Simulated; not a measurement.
# In3Tb, PBE: a self-consistent calculation at fixed positions

Program: an electronic-structure code (development build), plane waves with its own PAW datasets. The cell matches entry 1539390 of the Crystallography Open Database, at 0.983 times its volume per atom.

## Input

Lengths are in Å, energies in eV and positions fractional. Keys for the starting density, mixing and convergence are left out.

```yaml
crystal:
  lattice:
    - [4.555138, 0.0, 0.0]
    - [0.0, 4.555138, 0.0]
    - [0.0, 0.0, 4.555138]
  atoms:
    - { symbol: In, position: [0.0, 0.5, 0.5] }
    - { symbol: In, position: [0.5, 0.0, 0.5] }
    - { symbol: In, position: [0.5, 0.5, 0.0] }
    - { symbol: Tb, position: [0.0, 0.0, 0.0] }
kpoints:
  mp_grid: { grid: [4, 4, 4], shift: [0.5, 0.5, 0.5] }
magnetization:
  spin_polarized: false
scf:
  occupations: { method: fermi_dirac }
  lower_state_search: "off"
hamiltonian:
  pseudopotentials: { kind: paw }
  xc: pbe
basis:
  ecutwfc: 420
```

## Result

- Free energy: -26733.9585 eV per cell, -6683.4896 eV per atom (its zero depends on the PAW datasets)
- Energy extrapolated to zero smearing: -26733.5473 eV per cell
- Valence electrons: 58
- k-points at the start of the run: 4
- Spin: not polarised

Electrons near each atom are the smooth valence density's integral over a sphere (radii in Å: In 1.40, Tb 1.40). The spheres may overlap, only waves up to 11 Å⁻¹ are summed, and the values aren't ionic charges.

| Atom | Electrons |
|---|---|
| In 1 | 11.51 |
| In 2 | 11.51 |
| In 3 | 11.51 |
| Tb 4 | 16.96 |

Long-wave Fourier components of the smooth valence density, as its integral over the cell times exp(-iG·r), in electrons:

| h k l | d, Å | Re | Im |
|---|---|---|---|
| 0 0 1 | 4.555 | 4.95 | 0.00 |
| 0 1 0 | 4.555 | 4.95 | 0.00 |
| 1 0 0 | 4.555 | 4.95 | 0.00 |
| 0 1 1 | 3.221 | 4.18 | 0.00 |
| 0 1 -1 | 3.221 | 4.18 | 0.00 |
| 1 0 1 | 3.221 | 4.18 | 0.00 |
| 1 0 -1 | 3.221 | 4.18 | 0.00 |
| 1 1 0 | 3.221 | 4.18 | 0.00 |
| 1 -1 0 | 3.221 | 4.18 | 0.00 |
| 1 1 1 | 2.630 | 30.3 | 0.00 |
| 1 1 -1 | 2.630 | 30.3 | 0.00 |
| 1 -1 1 | 2.630 | 30.3 | 0.00 |
| 1 -1 -1 | 2.630 | 30.3 | 0.00 |
| 0 0 2 | 2.278 | 25.9 | 0.00 |

This state isn't known to be the ground state.
